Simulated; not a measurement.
# AgAlS2, r2SCAN: a self-consistent calculation at fixed positions

Program: an electronic-structure code (development build), plane waves with its own PAW datasets. The cell matches entry 7209296 of the Crystallography Open Database, at 0.992 times its volume per atom.

## Input

Lengths are in Å, energies in eV and positions fractional. Keys for the starting density, mixing and convergence are left out.

```yaml
crystal:
  lattice:
    - [3.49050033, 0.0, 0.0]
    - [-1.74525016, 3.02286304, 0.0]
    - [0.0, 0.0, 6.82143492]
  atoms:
    - { symbol: Ag, position: [0.3333, 0.6667, 0.545] }
    - { symbol: Al, position: [0.0, 0.0, 0.0] }
    - { symbol: S, position: [0.3333, 0.6667, 0.186] }
    - { symbol: S, position: [0.6667, 0.3333, 0.814] }
kpoints:
  mp_grid: { grid: [6, 6, 3], shift: [0.0, 0.0, 0.5] }
magnetization:
  spin_polarized: false
scf:
  occupations: { method: methfessel_paxton, width: 0.0307 }
  lower_state_search: "off"
hamiltonian:
  pseudopotentials: { kind: paw }
  xc: r2scan
basis:
  ecutwfc: 500
```

## Result

- Free energy: -9959.2626 eV per cell, -2489.8157 eV per atom (its zero depends on the PAW datasets)
- Energy extrapolated to zero smearing: -9959.2626 eV per cell
- Valence electrons: 34
- k-points at the start of the run: 34
- Spin: not polarised

Electrons near each atom are the smooth valence density's integral over a sphere (radii in Å: Ag 1.40, Al 1.40, S 1.32). The spheres may overlap, only waves up to 11 Å⁻¹ are summed, and the values aren't ionic charges.

| Atom | Electrons |
|---|---|
| Ag 1 | 17.97 |
| Al 2 | 2.44 |
| S 3 | 5.55 |
| S 4 | 5.57 |

Long-wave Fourier components of the smooth valence density, as the integral over the cell of the density times exp(-iG·r), in electrons:

| h k l | d, Å | Re | Im |
|---|---|---|---|
| 0 0 1 | 6.821 | -10.5 | 4.79 |
| 0 0 2 | 3.411 | 7.88 | -7.38 |
| 0 1 0 | 3.023 | -8.59 | 11.0 |
| 1 0 0 | 3.023 | -8.59 | -11.0 |
| 1 -1 0 | 3.023 | -8.59 | 11.0 |
| 0 1 1 | 2.764 | 5.86 | -11.5 |
| 0 1 -1 | 2.764 | 4.31 | -8.22 |
| 1 0 1 | 2.764 | 4.31 | 8.22 |
| 1 0 -1 | 2.764 | 5.86 | 11.5 |
| 1 -1 1 | 2.764 | 5.86 | -11.5 |
| 1 -1 -1 | 2.764 | 4.32 | -8.22 |
| 0 0 3 | 2.274 | -9.18 | 7.38 |
| 0 1 2 | 2.262 | 3.00 | 9.84 |
| 0 1 -2 | 2.262 | -9.59 | 4.58 |

This state isn't known to be the ground state.
